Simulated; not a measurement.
# Pt2Si2Tm, PBE: a self-consistent calculation at fixed positions

Program: an electronic-structure code (development build), plane waves with its own PAW datasets. The cell is strained, with displaced atoms. It was generated, and needn't be a real material.

## Input

Lengths are in Å, energies in eV and positions fractional. Keys for the starting density, mixing and convergence are left out.

```yaml
crystal:
  lattice:
    - [0.066789, 4.104147, -0.134442]
    - [4.011981, 0.066789, -0.043753]
    - [2.091742, 2.246346, -4.909776]
  atoms:
    - { symbol: Pt, position: [0.761967, 0.262695, 0.485201] }
    - { symbol: Pt, position: [0.234941, 0.740591, 0.501547] }
    - { symbol: Si, position: [0.349083, 0.382344, 0.257596] }
    - { symbol: Si, position: [0.622062, 0.62378, 0.746895] }
    - { symbol: Tm, position: [0.97876, 0.99119, 0.022624] }
kpoints:
  mp_grid: { grid: [5, 5, 4], shift: [0.5, 0.0, 0.5] }
magnetization:
  spin_polarized: false
scf:
  occupations: { method: fermi_dirac }
  lower_state_search: "off"
hamiltonian:
  pseudopotentials: { kind: paw }
  xc: pbe
basis:
  ecutwfc: 420
```

## Result

- Free energy: -39232.7324 eV per cell, -7846.5465 eV per atom (its zero depends on the PAW datasets)
- Energy extrapolated to zero smearing: -39232.5293 eV per cell
- Valence electrons: 67
- k-points at the start of the run: 50
- Spin: not polarised

Electrons near each atom are the smooth valence density's integral over a sphere (radii in Å: Pt 1.40, Si 1.40, Tm 1.40). The spheres may overlap, only waves up to 11 Å⁻¹ are summed, and the values aren't ionic charges.

| Atom | Electrons |
|---|---|
| Pt 1 | 17.54 |
| Pt 2 | 17.53 |
| Si 3 | 4.43 |
| Si 4 | 4.14 |
| Tm 5 | 20.96 |

Long-wave Fourier components of the smooth valence density, as its integral over the cell times exp(-iG·r), in electrons:

| h k l | d, Å | Re | Im |
|---|---|---|---|
| 0 0 1 | 4.812 | -10.1 | -3.98 |
| 1 0 1 | 3.861 | 14.2 | -0.42 |
| 0 1 1 | 3.728 | 15.7 | -1.43 |
| 1 0 0 | 3.683 | 17.3 | 2.15 |
| 0 1 0 | 3.675 | 13.2 | 1.04 |
| 1 1 1 | 2.912 | -3.55 | -0.02 |
| 1 -1 0 | 2.821 | -3.61 | 1.00 |
| 1 0 2 | 2.610 | 14.9 | -2.14 |
| 1 1 2 | 2.562 | 32.4 | 0.14 |
| 0 1 2 | 2.530 | 15.3 | -3.22 |
| 0 1 -1 | 2.481 | 16.5 | 2.62 |
| 1 -1 1 | 2.467 | 31.4 | 0.18 |
| 1 0 -1 | 2.449 | 11.6 | 3.92 |
| 1 1 0 | 2.426 | 30.3 | 2.55 |

This state isn't known to be the ground state.
